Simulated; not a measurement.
# K2Zn2Sb2Lu4Au2, a composed functional: a self-consistent calculation at fixed positions

Program: an electronic-structure code (development build), plane waves with its own PAW datasets. The cell is a stack of two films. It was generated, and needn't be a real material.

## Input

Lengths are in Å, energies in eV and positions fractional. Keys for the starting density, mixing and convergence are left out.

```yaml
crystal:
  lattice:
    - [4.984757, -0.059325, 0.045462]
    - [-2.440508, -4.470541, -0.030864]
    - [0.136862, 0.028004, 15.087691]
  atoms:
    - { symbol: K, position: [0.164093, 0.356147, 0.194923] }
    - { symbol: K, position: [0.181436, 0.366851, 0.466176] }
    - { symbol: Zn, position: [0.509988, 0.051614, 0.072114] }
    - { symbol: Zn, position: [0.813667, 0.703305, 0.334186] }
    - { symbol: Sb, position: [0.503576, 0.051596, 0.328248] }
    - { symbol: Sb, position: [0.853184, 0.713656, 0.065605] }
    - { symbol: Lu, position: [0.923467, 0.856007, 0.635074] }
    - { symbol: Lu, position: [0.784286, 0.550728, 0.90731] }
    - { symbol: Lu, position: [0.598053, 0.23117, 0.629896] }
    - { symbol: Lu, position: [0.260545, 0.539543, 0.755331] }
    - { symbol: Au, position: [0.753673, 0.045101, 0.832782] }
    - { symbol: Au, position: [0.25271, 0.050209, 0.83441] }
kpoints:
  mp_grid: { grid: [4, 4, 2], shift: [0.0, 0.0, 0.5] }
magnetization:
  spin_polarized: false
scf:
  occupations: { method: fermi_dirac }
  lower_state_search: "off"
hamiltonian:
  pseudopotentials: { kind: paw }
  xc: { exchange: { slater: 0.63, b88: 0.37 }, correlation: pbe }
basis:
  ecutwfc: 420
```

## Result

- Free energy: -106256.3304 eV per cell, -8854.6942 eV per atom (its zero depends on the PAW datasets)
- Energy extrapolated to zero smearing: -106256.1693 eV per cell
- Valence electrons: 210
- k-points at the start of the run: 16
- Spin: not polarised

Electrons near each atom are the smooth valence density's integral over a sphere (radii in Å: K 1.40, Zn 1.40, Sb 1.40, Lu 1.40, Au 1.40). The spheres may overlap, only waves up to 11 Å⁻¹ are summed, and the values aren't ionic charges.

| Atom | Electrons |
|---|---|
| K 1 | 7.86 |
| K 2 | 7.87 |
| Zn 3 | 10.91 |
| Zn 4 | 10.93 |
| Sb 5 | 13.00 |
| Sb 6 | 13.24 |
| Lu 7 | 22.99 |
| Lu 8 | 23.15 |
| Lu 9 | 22.98 |
| Lu 10 | 22.99 |
| Au 11 | 18.17 |
| Au 12 | 18.17 |

Long-wave Fourier components of the smooth valence density, as its integral over the cell times exp(-iG·r), in electrons:

| h k l | d, Å | Re | Im |
|---|---|---|---|
| 0 0 1 | 15.086 | 12.6 | 62.3 |
| 0 0 2 | 7.543 | -31.5 | 7.47 |
| 0 0 3 | 5.029 | 13.6 | 4.31 |
| 0 1 0 | 4.499 | 10.8 | 2.27 |
| 1 0 0 | 4.403 | 0.07 | 28.4 |
| 1 -1 0 | 4.317 | 3.21 | -32.4 |
| 0 1 -1 | 4.316 | -11.1 | 11.6 |
| 0 1 1 | 4.307 | -3.08 | 11.5 |
| 1 0 1 | 4.243 | 1.66 | 16.6 |
| 1 0 -1 | 4.211 | 3.17 | 2.44 |
| 1 -1 1 | 4.170 | -1.25 | -6.20 |
| 1 -1 -1 | 4.131 | -5.28 | -12.9 |
| 0 1 -2 | 3.871 | -0.80 | 10.9 |
| 0 1 2 | 3.857 | -8.44 | -4.39 |

This state isn't known to be the ground state.
